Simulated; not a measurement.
# TiSe2, r2SCAN50: a self-consistent calculation at fixed positions

Program: an electronic-structure code (development build), plane waves with its own PAW datasets. The cell is a known structure type with other elements put in, at an estimated volume. It was generated, and needn't be a real material.

## Input

Lengths are in Å, energies in eV and positions fractional. Keys for the starting density, mixing and convergence are left out.

```yaml
crystal:
  lattice:
    - [3.668359, 0.0, 0.0]
    - [-1.834179, 3.176893, 0.0]
    - [0.0, 0.0, 5.904834]
  atoms:
    - { symbol: Ti, position: [0.0, 0.0, 0.0], spin: 1.0 }
    - { symbol: Se, position: [0.3333, 0.6667, 0.249] }
    - { symbol: Se, position: [0.6667, 0.3333, 0.751] }
kpoints:
  mp_grid: { grid: [3, 3, 2], shift: [0, 0, 0] }
magnetization:
  spin_polarized: true
scf:
  occupations: { method: fermi_dirac }
hamiltonian:
  pseudopotentials: { kind: paw }
  xc: r2scan50
basis:
  ecutwfc: 500
```

## Result

The hybrid ran on the mesh above. Its free energy and density were then corrected to a 6×6×3 mesh, by adding the change that an r2SCAN run showed between the two meshes.

- Free energy: -13459.2351 eV per cell, -4486.4117 eV per atom (its zero depends on the PAW datasets)
- Valence electrons: 44
- k-points at the start of the run: 8
- Spin: collinear, with every site's spin moment under 0.01 μB

Electrons near each atom are the smooth valence density's integral over a sphere (radii in Å: Ti 1.40, Se 1.40). The spheres may overlap, only waves up to 11 Å⁻¹ are summed, and the values aren't ionic charges.

| Atom | Electrons |
|---|---|
| Ti 1 | 10.72 |
| Se 2 | 15.13 |
| Se 3 | 15.13 |

Long-wave Fourier components of the smooth valence density, as its integral over the cell times exp(-iG·r), in electrons:

| h k l | d, Å | Re | Im |
|---|---|---|---|
| 0 0 1 | 5.905 | 10.3 | 0.00 |
| 0 1 0 | 3.177 | -3.95 | 0.00 |
| 1 0 0 | 3.177 | -3.95 | 0.00 |
| 1 -1 0 | 3.177 | -3.96 | 0.00 |
| 0 0 2 | 2.952 | -14.5 | 0.00 |
| 0 1 1 | 2.798 | 24.6 | 0.00 |
| 0 1 -1 | 2.798 | -11.5 | 0.00 |
| 1 0 1 | 2.798 | -11.5 | 0.00 |
| 1 0 -1 | 2.798 | 24.6 | 0.00 |
| 1 -1 1 | 2.798 | 24.5 | 0.00 |
| 1 -1 -1 | 2.798 | -11.5 | 0.00 |
| 0 1 2 | 2.163 | 13.8 | 0.00 |
| 0 1 -2 | 2.163 | 13.3 | 0.00 |
| 1 0 2 | 2.163 | 13.3 | 0.00 |

This state isn't known to be the ground state.
